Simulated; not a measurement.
# Pt4Os4, PBE: a self-consistent calculation at fixed positions

Program: an electronic-structure code (development build), plane waves with its own PAW datasets. The cell is disordered. It was generated, and needn't be a real material.

## Input

Lengths are in Å, energies in eV and positions fractional. Keys for the starting density, mixing and convergence are left out.

```yaml
crystal:
  lattice:
    - [4.911645, 0.628004, 0.655084]
    - [1.088099, 5.064445, 0.238469]
    - [0.463557, -0.507798, 5.136489]
  atoms:
    - { symbol: Pt, position: [0.944748, 0.936953, 0.135572] }
    - { symbol: Pt, position: [0.088136, 0.317407, 0.94583] }
    - { symbol: Pt, position: [0.51971, 0.109462, 0.578958] }
    - { symbol: Pt, position: [0.153244, 0.50649, 0.363961] }
    - { symbol: Os, position: [0.663296, 0.504161, 0.31644] }
    - { symbol: Os, position: [0.438306, 0.962541, 0.141327] }
    - { symbol: Os, position: [0.042054, 0.04759, 0.567836] }
    - { symbol: Os, position: [0.34082, 0.635342, 0.772004] }
kpoints:
  mp_grid: { grid: [4, 4, 4], shift: [0.5, 0.5, 0.5] }
magnetization:
  spin_polarized: false
scf:
  occupations: { method: fermi_dirac }
  lower_state_search: "off"
hamiltonian:
  pseudopotentials: { kind: paw }
  xc: pbe
basis:
  ecutwfc: 420
```

## Result

- Free energy: -95621.6667 eV per cell, -11952.7083 eV per atom (its zero depends on the PAW datasets)
- Energy extrapolated to zero smearing: -95621.5251 eV per cell
- Valence electrons: 136
- k-points at the start of the run: 32
- Spin: not polarised

Electrons near each atom are the smooth valence density's integral over a sphere (radii in Å: Pt 1.40, Os 1.40). The spheres may overlap, only waves up to 11 Å⁻¹ are summed, and the values aren't ionic charges.

| Atom | Electrons |
|---|---|
| Pt 1 | 17.67 |
| Pt 2 | 17.80 |
| Pt 3 | 17.53 |
| Pt 4 | 17.49 |
| Os 5 | 15.18 |
| Os 6 | 15.25 |
| Os 7 | 15.24 |
| Os 8 | 15.13 |

Long-wave Fourier components of the smooth valence density, as its integral over the cell times exp(-iG·r), in electrons:

| h k l | d, Å | Re | Im |
|---|---|---|---|
| 0 0 1 | 5.042 | -6.09 | -14.0 |
| 0 1 0 | 4.857 | 7.52 | -7.24 |
| 1 0 0 | 4.580 | 7.00 | -20.3 |
| 1 1 0 | 4.129 | -0.24 | 1.46 |
| 1 0 1 | 3.860 | 22.9 | -8.59 |
| 0 1 -1 | 3.705 | -4.10 | 1.92 |
| 1 1 1 | 3.390 | -5.81 | -4.06 |
| 0 1 1 | 3.322 | 9.66 | 6.56 |
| 1 0 -1 | 3.059 | -1.49 | 2.29 |
| 1 1 -1 | 3.029 | -5.06 | -14.8 |
| 1 -1 0 | 2.869 | -0.95 | 12.4 |
| 1 -1 1 | 2.752 | -5.98 | 8.17 |
| 1 2 0 | 2.545 | -2.94 | 18.4 |
| 0 0 2 | 2.521 | 0.71 | -7.18 |

This state isn't known to be the ground state.
